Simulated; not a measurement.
# Cr2O6Sr2, PBE: a self-consistent calculation at fixed positions

Program: an electronic-structure code (development build), plane waves with its own PAW datasets. The cell is a known structure type with other elements put in, at an estimated volume. It was generated, and needn't be a real material.

## Input

Lengths are in Å, energies in eV and positions fractional. Keys for the starting density, mixing and convergence are left out.

```yaml
crystal:
  lattice:
    - [3.79926554, 0.0, 0.0]
    - [0.0, 3.79926554, 0.0]
    - [0.0, 0.0, 7.59853108]
  atoms:
    - { symbol: Cr, position: [0.0, 0.0, 0.0], spin: 2.0 }
    - { symbol: Cr, position: [0.0, 0.0, 0.5], spin: 2.0 }
    - { symbol: O, position: [0.5, 0.0, 0.0] }
    - { symbol: O, position: [0.5, 0.0, 0.5] }
    - { symbol: O, position: [0.0, 0.5, 0.0] }
    - { symbol: O, position: [0.0, 0.5, 0.5] }
    - { symbol: O, position: [0.0, 0.0, 0.25] }
    - { symbol: O, position: [0.0, 0.0, 0.75] }
    - { symbol: Sr, position: [0.5, 0.5, 0.25] }
    - { symbol: Sr, position: [0.5, 0.5, 0.75] }
kpoints:
  mp_grid: { grid: [5, 5, 3], shift: [0.5, 0.5, 0.0] }
magnetization:
  spin_polarized: true
scf:
  occupations: { method: fermi_dirac }
hamiltonian:
  pseudopotentials: { kind: paw }
  xc: pbe
basis:
  ecutwfc: 420
```

## Result

- Free energy: -17257.6325 eV per cell, -1725.7633 eV per atom (its zero depends on the PAW datasets)
- Energy extrapolated to zero smearing: -17257.5461 eV per cell
- Valence electrons: 84
- k-points at the start of the run: 38 (the crystal's symmetry wasn't imposed)
- Spin: collinear
- Total spin moment of the cell: about 0.0 μB

Electrons near each atom are the smooth valence density's integral over a sphere (radii in Å: Cr 1.40, O 0.95, Sr 1.40). The spheres may overlap, only waves up to 11 Å⁻¹ are summed, and the values aren't ionic charges. The spin moments are the program's own, from other spheres that don't overlap.

| Atom | Electrons | Spin moment, μB |
|---|---|---|
| Cr 1 | 14.82 | -1.46 |
| Cr 2 | 14.82 | 1.46 |
| O 3 | 5.74 | 0.00 |
| O 4 | 5.74 | 0.00 |
| O 5 | 5.74 | 0.00 |
| O 6 | 5.74 | 0.00 |
| O 7 | 5.74 | 0.00 |
| O 8 | 5.74 | 0.00 |
| Sr 9 | 8.11 | 0.00 |
| Sr 10 | 8.11 | 0.00 |

Long-wave Fourier components of the smooth valence density, as its integral over the cell times exp(-iG·r), in electrons:

| h k l | d, Å | Re | Im |
|---|---|---|---|
| 0 0 2 | 3.799 | 19.2 | 0.00 |
| 0 1 0 | 3.799 | 19.3 | 0.00 |
| 1 0 0 | 3.799 | 19.3 | 0.00 |
| 0 1 2 | 2.687 | 16.8 | 0.00 |
| 0 1 -2 | 2.687 | 16.8 | 0.00 |
| 1 0 2 | 2.687 | 16.8 | 0.00 |
| 1 0 -2 | 2.687 | 16.8 | 0.00 |
| 1 1 0 | 2.687 | 16.8 | 0.00 |
| 1 -1 0 | 2.687 | 16.8 | 0.00 |
| 1 1 2 | 2.193 | -11.8 | 0.00 |
| 1 1 -2 | 2.193 | -11.8 | 0.00 |
| 1 -1 2 | 2.193 | -11.8 | 0.00 |
| 1 -1 -2 | 2.193 | -11.8 | 0.00 |
| 0 0 4 | 1.900 | 33.1 | 0.00 |

This state isn't known to be the ground state.
